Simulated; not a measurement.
# Pr3InN, r2SCAN: a self-consistent calculation at fixed positions

Program: an electronic-structure code (development build), plane waves with its own PAW datasets. The cell matches entry 1533890 of the Crystallography Open Database, at 1.042 times its volume per atom.

## Input

Lengths are in Å, energies in eV and positions fractional. Keys for the starting density, mixing and convergence are left out.

```yaml
crystal:
  lattice:
    - [5.078228, 0.0, 0.0]
    - [0.0, 5.078228, 0.0]
    - [0.0, 0.0, 5.078228]
  atoms:
    - { symbol: Pr, position: [0.5, 0.5, 0.0] }
    - { symbol: Pr, position: [0.0, 0.5, 0.5] }
    - { symbol: Pr, position: [0.5, 0.0, 0.5] }
    - { symbol: In, position: [0.0, 0.0, 0.0] }
    - { symbol: "N", position: [0.5, 0.5, 0.5] }
kpoints:
  mp_grid: { grid: [4, 4, 4], shift: [0.0, 0.0, 0.0] }
magnetization:
  spin_polarized: false
scf:
  occupations: { method: fermi_dirac }
  lower_state_search: standard
hamiltonian:
  pseudopotentials: { kind: paw }
  xc: r2scan
basis:
  ecutwfc: 500
```

## Result

- Free energy: -26843.8430 eV per cell, -5368.7686 eV per atom (its zero depends on the PAW datasets)
- Energy extrapolated to zero smearing: -26843.5015 eV per cell
- Valence electrons: 57
- k-points at the start of the run: 10
- Spin: not polarised

Electrons near each atom are the smooth valence density's integral over a sphere (radii in Å: Pr 1.40, In 1.40, N 1.02). The spheres may overlap, only waves up to 11 Å⁻¹ are summed, and the values aren't ionic charges.

| Atom | Electrons |
|---|---|
| Pr 1 | 10.42 |
| Pr 2 | 10.42 |
| Pr 3 | 10.42 |
| In 4 | 11.47 |
| N 5 | 4.80 |

Long-wave Fourier components of the smooth valence density, as its integral over the cell times exp(-iG·r), in electrons:

| h k l | d, Å | Re | Im |
|---|---|---|---|
| 0 0 1 | 5.078 | -3.17 | 0.00 |
| 0 1 0 | 5.078 | -3.17 | 0.00 |
| 1 0 0 | 5.078 | -3.17 | 0.00 |
| 0 1 1 | 3.591 | 5.77 | 0.00 |
| 0 1 -1 | 3.591 | 5.77 | 0.00 |
| 1 0 1 | 3.591 | 5.77 | 0.00 |
| 1 0 -1 | 3.591 | 5.77 | 0.00 |
| 1 1 0 | 3.591 | 5.77 | 0.00 |
| 1 -1 0 | 3.591 | 5.77 | 0.00 |
| 1 1 1 | 2.932 | 20.0 | 0.00 |
| 1 1 -1 | 2.932 | 20.0 | 0.00 |
| 1 -1 1 | 2.932 | 20.0 | 0.00 |
| 1 -1 -1 | 2.932 | 20.0 | 0.00 |
| 0 0 2 | 2.539 | 22.1 | 0.00 |

This state isn't known to be the ground state.
